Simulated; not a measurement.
# P2Pb6, PBE: a self-consistent calculation at fixed positions

Program: an electronic-structure code (development build), plane waves with its own PAW datasets. The cell is a known structure type with other elements put in, then strained and with its atoms displaced. It was generated, and needn't be a real material.

## Input

Lengths are in Å, energies in eV and positions fractional. Keys for the starting density, mixing and convergence are left out.

```yaml
crystal:
  lattice:
    - [5.7352, 0.005062, -0.013169]
    - [-2.863216, 4.956948, 0.041819]
    - [-0.023353, 0.072146, 10.261145]
  atoms:
    - { symbol: P, position: [0.391807, 0.712416, 0.233632] }
    - { symbol: P, position: [0.635453, 0.389908, 0.780309] }
    - { symbol: Pb, position: [0.991179, 0.062392, 0.283186] }
    - { symbol: Pb, position: [0.970206, 0.003469, 0.741243] }
    - { symbol: Pb, position: [0.311823, 0.702421, 0.53906] }
    - { symbol: Pb, position: [0.743781, 0.410051, 0.114566] }
    - { symbol: Pb, position: [0.337454, 0.688922, 0.915567] }
    - { symbol: Pb, position: [0.65651, 0.306396, 0.442047] }
kpoints:
  mp_grid: { grid: [4, 4, 2], shift: [0.5, 0.0, 0.5] }
magnetization:
  spin_polarized: false
scf:
  occupations: { method: fermi_dirac }
  lower_state_search: "off"
hamiltonian:
  pseudopotentials: { kind: paw }
  xc: pbe
basis:
  ecutwfc: 420
```

## Result

- Free energy: -72946.4911 eV per cell, -9118.3114 eV per atom (its zero depends on the PAW datasets)
- Energy extrapolated to zero smearing: -72946.3812 eV per cell
- Valence electrons: 94
- k-points at the start of the run: 16
- Spin: not polarised

Electrons near each atom are the smooth valence density's integral over a sphere (radii in Å: P 1.39, Pb 1.40). The spheres may overlap, only waves up to 11 Å⁻¹ are summed, and the values aren't ionic charges.

| Atom | Electrons |
|---|---|
| P 1 | 4.01 |
| P 2 | 3.96 |
| Pb 3 | 11.87 |
| Pb 4 | 11.83 |
| Pb 5 | 11.88 |
| Pb 6 | 11.84 |
| Pb 7 | 11.82 |
| Pb 8 | 11.91 |

Long-wave Fourier components of the smooth valence density, as its integral over the cell times exp(-iG·r), in electrons:

| h k l | d, Å | Re | Im |
|---|---|---|---|
| 0 0 1 | 10.260 | -5.93 | -3.29 |
| 0 0 2 | 5.130 | -3.11 | 4.66 |
| 1 0 0 | 4.969 | 0.17 | 3.64 |
| 1 -1 0 | 4.961 | -7.66 | 3.97 |
| 0 1 0 | 4.959 | -2.86 | 1.17 |
| 0 1 1 | 4.490 | -19.2 | 7.84 |
| 1 -1 -1 | 4.486 | 7.83 | -2.43 |
| 1 0 1 | 4.477 | 11.5 | 0.48 |
| 1 0 -1 | 4.466 | -9.84 | 2.35 |
| 1 -1 1 | 4.447 | -4.59 | 3.46 |
| 0 1 -1 | 4.440 | 5.97 | 0.77 |
| 0 1 2 | 3.591 | -20.8 | 12.3 |
| 1 -1 -2 | 3.586 | -21.5 | -5.16 |
| 1 0 2 | 3.575 | -16.5 | -9.34 |

This state isn't known to be the ground state.
